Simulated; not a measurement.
# CrCa7F16, r2SCAN: a self-consistent calculation at fixed positions

Program: an electronic-structure code (development build), plane waves with its own PAW datasets. The cell is a crystal's, with a point defect. It was generated, and needn't be a real material.

## Input

Lengths are in Å, energies in eV and positions fractional. Keys for the starting density, mixing and convergence are left out.

```yaml
crystal:
  lattice:
    - [0.0, 5.41085038, 5.41085038]
    - [5.41085038, 0.0, 5.41085038]
    - [5.41085038, 5.41085038, 0.0]
  atoms:
    - { symbol: Cr, position: [0.0, 0.0, 0.0], spin: 3.0 }
    - { symbol: Ca, position: [0.0, 0.0, 0.5] }
    - { symbol: Ca, position: [0.0, 0.5, 0.0] }
    - { symbol: Ca, position: [0.0, 0.5, 0.5] }
    - { symbol: Ca, position: [0.5, 0.0, 0.0] }
    - { symbol: Ca, position: [0.5, 0.0, 0.5] }
    - { symbol: Ca, position: [0.5, 0.5, 0.0] }
    - { symbol: Ca, position: [0.5, 0.5, 0.5] }
    - { symbol: F, position: [0.128066334, 0.128066334, 0.128066334] }
    - { symbol: F, position: [0.128066334, 0.128066334, 0.615800997] }
    - { symbol: F, position: [0.128066334, 0.615800997, 0.128066334] }
    - { symbol: F, position: [0.125, 0.625, 0.625] }
    - { symbol: F, position: [0.615800997, 0.128066334, 0.128066334] }
    - { symbol: F, position: [0.625, 0.125, 0.625] }
    - { symbol: F, position: [0.625, 0.625, 0.125] }
    - { symbol: F, position: [0.625, 0.625, 0.625] }
    - { symbol: F, position: [0.375, 0.375, 0.375] }
    - { symbol: F, position: [0.375, 0.375, 0.875] }
    - { symbol: F, position: [0.375, 0.875, 0.375] }
    - { symbol: F, position: [0.384199003, 0.871933666, 0.871933666] }
    - { symbol: F, position: [0.875, 0.375, 0.375] }
    - { symbol: F, position: [0.871933666, 0.384199003, 0.871933666] }
    - { symbol: F, position: [0.871933666, 0.871933666, 0.384199003] }
    - { symbol: F, position: [0.871933666, 0.871933666, 0.871933666] }
kpoints:
  mp_grid: { grid: [3, 3, 3], shift: [0.0, 0.0, 0.0] }
magnetization:
  spin_polarized: true
scf:
  occupations: { method: fermi_dirac, width: 0.0132 }
hamiltonian:
  pseudopotentials: { kind: paw }
  xc: r2scan
basis:
  ecutwfc: 500
total_charge: 1
```

## Result

- Free energy: -29144.8201 eV per cell, -1214.3675 eV per atom (its zero depends on the PAW datasets)
- Energy extrapolated to zero smearing: -29144.8201 eV per cell
- Valence electrons: 195
- k-points at the start of the run: 14 (the crystal's symmetry wasn't imposed)
- Spin: collinear
- Total spin moment of the cell: about 3.0 μB

Electrons near each atom are the smooth valence density's integral over a sphere (radii in Å: Cr 1.40, Ca 1.40, F 0.96). The spheres may overlap, only waves up to 11 Å⁻¹ are summed, and the values aren't ionic charges. The spin moments are the program's own, from other spheres that don't overlap.

| Atom | Electrons | Spin moment, μB |
|---|---|---|
| Cr 1 | 12.17 | 2.94 |
| Ca 2 | 8.53 | 0.00 |
| Ca 3 | 8.53 | 0.00 |
| Ca 4 | 8.53 | 0.00 |
| Ca 5 | 8.53 | 0.00 |
| Ca 6 | 8.53 | 0.00 |
| Ca 7 | 8.53 | 0.00 |
| Ca 8 | 8.51 | 0.00 |
| F 9 | 6.72 | -0.04 |
| F 10 | 6.72 | -0.04 |
| F 11 | 6.75 | 0.03 |
| F 12 | 6.77 | -0.01 |
| F 13 | 6.72 | -0.04 |
| F 14 | 6.77 | -0.01 |
| F 15 | 6.77 | -0.01 |
| F 16 | 6.77 | -0.01 |
| F 17 | 6.77 | -0.01 |
| F 18 | 6.77 | -0.01 |
| F 19 | 6.77 | -0.01 |
| F 20 | 6.72 | -0.04 |
| F 21 | 6.77 | -0.01 |
| F 22 | 6.75 | 0.03 |
| F 23 | 6.72 | -0.04 |
| F 24 | 6.72 | -0.04 |

Long-wave Fourier components of the smooth valence density, as its integral over the cell times exp(-iG·r), in electrons:

| h k l | d, Å | Re | Im |
|---|---|---|---|
| 0 0 1 | 6.248 | 2.58 | 0.00 |
| 0 1 0 | 6.248 | 2.46 | 0.00 |
| 1 0 0 | 6.248 | 2.58 | 0.00 |
| 1 1 1 | 6.248 | 2.58 | 0.00 |
| 0 1 1 | 5.411 | 1.73 | 0.00 |
| 1 0 1 | 5.411 | 1.73 | 0.00 |
| 1 1 0 | 5.411 | 1.73 | 0.00 |
| 0 1 -1 | 3.826 | 3.57 | 0.00 |
| 1 0 -1 | 3.826 | 3.70 | 0.00 |
| 1 1 2 | 3.826 | 3.70 | 0.00 |
| 1 -1 0 | 3.826 | 3.57 | 0.00 |
| 1 2 1 | 3.826 | 3.57 | 0.00 |
| 2 1 1 | 3.826 | 3.70 | 0.00 |
| 0 1 2 | 3.263 | 3.45 | 0.00 |

This state isn't known to be the ground state.
